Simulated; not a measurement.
# Pr2Cs2Cd2Se6, a composed functional: a self-consistent calculation at fixed positions

Program: an electronic-structure code (development build), plane waves with its own PAW datasets. The cell is disordered. It was generated, and needn't be a real material.

## Input

Lengths are in Å, energies in eV and positions fractional. Keys for the starting density, mixing and convergence are left out.

```yaml
crystal:
  lattice:
    - [7.719551, -1.941522, -0.230117]
    - [0.156212, 7.60385, 0.960141]
    - [0.652964, -1.196168, 6.456709]
  atoms:
    - { symbol: Pr, position: [0.06262, 0.240211, 0.588069] }
    - { symbol: Pr, position: [0.695008, 0.855376, 0.582294] }
    - { symbol: Cs, position: [0.147143, 0.762049, 0.651326] }
    - { symbol: Cs, position: [0.313935, 0.189293, 0.05113] }
    - { symbol: Cd, position: [0.93198, 0.432301, 0.113758] }
    - { symbol: Cd, position: [0.46926, 0.155644, 0.526541] }
    - { symbol: Se, position: [0.776045, 0.693115, 0.981671] }
    - { symbol: Se, position: [0.285894, 0.694568, 0.150492] }
    - { symbol: Se, position: [0.837716, 0.060781, 0.161726] }
    - { symbol: Se, position: [0.595468, 0.512187, 0.29596] }
    - { symbol: Se, position: [0.763341, 0.454136, 0.629422] }
    - { symbol: Se, position: [0.428697, 0.491695, 0.673938] }
kpoints:
  mp_grid: { grid: [3, 3, 3], shift: [0.0, 0.5, 0.5] }
magnetization:
  spin_polarized: false
scf:
  occupations: { method: fermi_dirac }
  lower_state_search: "off"
hamiltonian:
  pseudopotentials: { kind: paw }
  xc:
    exchange: { pbe: { weight: 1.0, kappa: 1.144, mu: 0.2074 } }
    correlation: { pbe: { weight: 1.0, beta: 0.0673 } }
basis:
  ecutwfc: 420
```

## Result

- Free energy: -74477.1513 eV per cell, -6206.4293 eV per atom (its zero depends on the PAW datasets)
- Energy extrapolated to zero smearing: -74476.5167 eV per cell
- Valence electrons: 180
- k-points at the start of the run: 14
- Spin: not polarised

Electrons near each atom are the smooth valence density's integral over a sphere (radii in Å: Pr 1.40, Cs 1.40, Cd 1.40, Se 1.40). The spheres may overlap, only waves up to 11 Å⁻¹ are summed, and the values aren't ionic charges.

| Atom | Electrons |
|---|---|
| Pr 1 | 10.38 |
| Pr 2 | 10.36 |
| Cs 3 | 6.72 |
| Cs 4 | 6.71 |
| Cd 5 | 18.58 |
| Cd 6 | 18.75 |
| Se 7 | 14.89 |
| Se 8 | 14.78 |
| Se 9 | 14.83 |
| Se 10 | 14.89 |
| Se 11 | 14.91 |
| Se 12 | 15.00 |

Long-wave Fourier components of the smooth valence density, as its integral over the cell times exp(-iG·r), in electrons:

| h k l | d, Å | Re | Im |
|---|---|---|---|
| 1 0 0 | 7.717 | -11.0 | 27.3 |
| 0 1 0 | 7.464 | -36.5 | -6.04 |
| 0 0 1 | 6.554 | -9.71 | -7.96 |
| 1 -1 0 | 6.079 | 7.81 | -7.97 |
| 1 0 1 | 5.268 | 37.4 | -4.65 |
| 0 1 -1 | 5.003 | -8.05 | 24.1 |
| 1 1 0 | 4.855 | 1.36 | -11.2 |
| 0 1 1 | 4.851 | -4.37 | 20.2 |
| 1 0 -1 | 4.761 | 26.6 | 13.8 |
| 1 -1 1 | 4.713 | 5.85 | 27.9 |
| 1 -1 -1 | 4.239 | -19.1 | -0.88 |
| 1 1 1 | 3.986 | -9.14 | -20.2 |
| 2 0 0 | 3.859 | -9.13 | 27.6 |
| 1 1 -1 | 3.822 | 0.87 | 6.92 |

This state isn't known to be the ground state.
